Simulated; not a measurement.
# O2Ho2Se, r2SCAN with spin-orbit coupling: a self-consistent calculation at fixed positions

Program: an electronic-structure code (development build), plane waves with its own PAW datasets. The cell matches entry 2310836 of the Crystallography Open Database, at 0.979 times its volume per atom.

## Input

Lengths are in Å, energies in eV and positions fractional. Keys for the starting density, mixing and convergence are left out.

```yaml
crystal:
  lattice:
    - [3.78051, 0.0, 0.0]
    - [-1.890255, 3.274019, 0.0]
    - [0.0, 0.0, 6.718921]
  atoms:
    - { symbol: O, position: [0.3333, 0.6667, 0.62] }
    - { symbol: O, position: [0.6667, 0.3333, 0.38] }
    - { symbol: Ho, position: [0.3333, 0.6667, 0.29], spin: 4, spin_axis: [0.0, 0.0, 1.0] }
    - { symbol: Ho, position: [0.6667, 0.3333, 0.71], spin: -4, spin_axis: [0.0, 0.0, 1.0] }
    - { symbol: Se, position: [0.0, 0.0, 0.0] }
kpoints:
  mp_grid: { grid: [6, 6, 3], shift: [0.0, 0.0, 0.0] }
magnetization:
  noncollinear: true
  spin_orbit: true
scf:
  occupations: { method: fermi_dirac }
hamiltonian:
  pseudopotentials: { kind: paw_fr }
  xc: r2scan
basis:
  ecutwfc: 500
```

## Result

- Free energy: -29245.1621 eV per cell, -5849.0324 eV per atom (its zero depends on the PAW datasets)
- Energy extrapolated to zero smearing: -29245.1619 eV per cell
- Valence electrons: 70
- k-points at the start of the run: 57
- Spin: spinor wavefunctions
- Total spin moment of the cell: about (0.0, 0.0, 0.0) μB

Electrons near each atom are the smooth valence density's integral over a sphere (radii in Å: O 0.95, Ho 1.40, Se 1.40). The spheres may overlap, only waves up to 11 Å⁻¹ are summed, and the values aren't ionic charges. The spin moments are the program's own, under a smooth weight round each atom that overlaps its neighbours', so an atom can show some of a neighbour's spin and they needn't add up to the total.

| Atom | Electrons | Spin moment (x, y, z), μB |
|---|---|---|
| O 1 | 5.78 | 0.00, 0.00, -0.06 |
| O 2 | 5.78 | 0.00, 0.00, 0.06 |
| Ho 3 | 18.94 | 0.00, 0.00, 3.79 |
| Ho 4 | 18.94 | 0.00, 0.00, -3.79 |
| Se 5 | 15.33 | 0.00, 0.00, 0.00 |

Long-wave Fourier components of the smooth valence density, as its integral over the cell times exp(-iG·r), in electrons:

| h k l | d, Å | Re | Im |
|---|---|---|---|
| 0 0 1 | 6.719 | -2.89 | 0.00 |
| 0 0 2 | 3.360 | -12.9 | 0.00 |
| 0 1 0 | 3.274 | -7.52 | 0.00 |
| 1 0 0 | 3.274 | -7.52 | 0.00 |
| 1 -1 0 | 3.274 | -7.54 | 0.00 |
| 0 1 1 | 2.943 | 34.4 | 0.00 |
| 0 1 -1 | 2.943 | 0.62 | 0.00 |
| 1 0 1 | 2.943 | 0.62 | 0.00 |
| 1 0 -1 | 2.943 | 34.4 | 0.00 |
| 1 -1 1 | 2.943 | 34.4 | 0.00 |
| 1 -1 -1 | 2.943 | 0.64 | 0.00 |
| 0 1 2 | 2.345 | 15.7 | 0.00 |
| 0 1 -2 | 2.345 | 21.2 | 0.00 |
| 1 0 2 | 2.345 | 21.2 | 0.00 |

A later search on this cell and these settings reached a state 15 meV per atom lower, so the state above isn't the ground state. An open f shell has many self-consistent states, and a run often ends in a higher one.
